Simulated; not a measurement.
# H2Si2Ga2Ca2, r2SCAN: a self-consistent calculation at fixed positions

Program: an electronic-structure code (development build), plane waves with its own PAW datasets. The cell is strained, with displaced atoms. It was generated, and needn't be a real material.

## Input

Lengths are in Å, energies in eV and positions fractional. Keys for the starting density, mixing and convergence are left out.

```yaml
crystal:
  lattice:
    - [4.06513, -0.013871, -4.757755]
    - [-2.041802, 3.514707, 0.002385]
    - [4.054482, -0.013608, 4.748609]
  atoms:
    - { symbol: H, position: [0.362504, 0.327728, 0.279804] }
    - { symbol: H, position: [0.86457, 0.309381, 0.785816] }
    - { symbol: Si, position: [0.458862, 0.677216, 0.88076] }
    - { symbol: Si, position: [0.970821, 0.684273, 0.417949] }
    - { symbol: Ga, position: [0.045184, 0.302268, 0.587253] }
    - { symbol: Ga, position: [0.536473, 0.329151, 0.123541] }
    - { symbol: Ca, position: [0.994614, 0.990582, 0.004351] }
    - { symbol: Ca, position: [0.490155, 0.982125, 0.491079] }
kpoints:
  mp_grid: { grid: [3, 5, 3], shift: [0.5, 0.5, 0.5] }
magnetization:
  spin_polarized: false
scf:
  occupations: { method: fermi_dirac }
  lower_state_search: "off"
hamiltonian:
  pseudopotentials: { kind: paw }
  xc: r2scan
basis:
  ecutwfc: 500
```

## Result

- Free energy: -12536.9117 eV per cell, -1567.1140 eV per atom (its zero depends on the PAW datasets)
- Energy extrapolated to zero smearing: -12536.9102 eV per cell
- Valence electrons: 56
- k-points at the start of the run: 23
- Spin: not polarised

Electrons near each atom are the smooth valence density's integral over a sphere (radii in Å: H 0.66, Si 1.40, Ga 1.40, Ca 1.40). The spheres may overlap, only waves up to 11 Å⁻¹ are summed, and the values aren't ionic charges.

| Atom | Electrons |
|---|---|
| H 1 | 0.73 |
| H 2 | 0.67 |
| Si 3 | 3.36 |
| Si 4 | 3.55 |
| Ga 5 | 12.45 |
| Ga 6 | 12.37 |
| Ca 7 | 8.41 |
| Ca 8 | 8.44 |

Long-wave Fourier components of the smooth valence density, as its integral over the cell times exp(-iG·r), in electrons:

| h k l | d, Å | Re | Im |
|---|---|---|---|
| 1 0 0 | 5.646 | -0.10 | -1.02 |
| 0 0 1 | 5.635 | -1.92 | -2.17 |
| 1 0 -1 | 4.753 | -8.01 | -6.92 |
| 1 -1 0 | 3.739 | 2.18 | 0.62 |
| 0 1 -1 | 3.736 | 0.85 | 0.13 |
| 1 -1 1 | 3.524 | 0.86 | -15.9 |
| 0 1 0 | 3.508 | 2.51 | -15.3 |
| 1 0 1 | 3.503 | -2.55 | 15.2 |
| 2 0 -1 | 2.889 | -0.50 | 3.07 |
| 1 0 -2 | 2.885 | 4.28 | -1.29 |
| 2 -1 0 | 2.834 | 11.2 | 14.9 |
| 0 1 -2 | 2.828 | 25.7 | -7.55 |
| 2 0 0 | 2.823 | 27.2 | -5.54 |
| 1 -1 -1 | 2.822 | 24.5 | -9.75 |

This state isn't known to be the ground state.
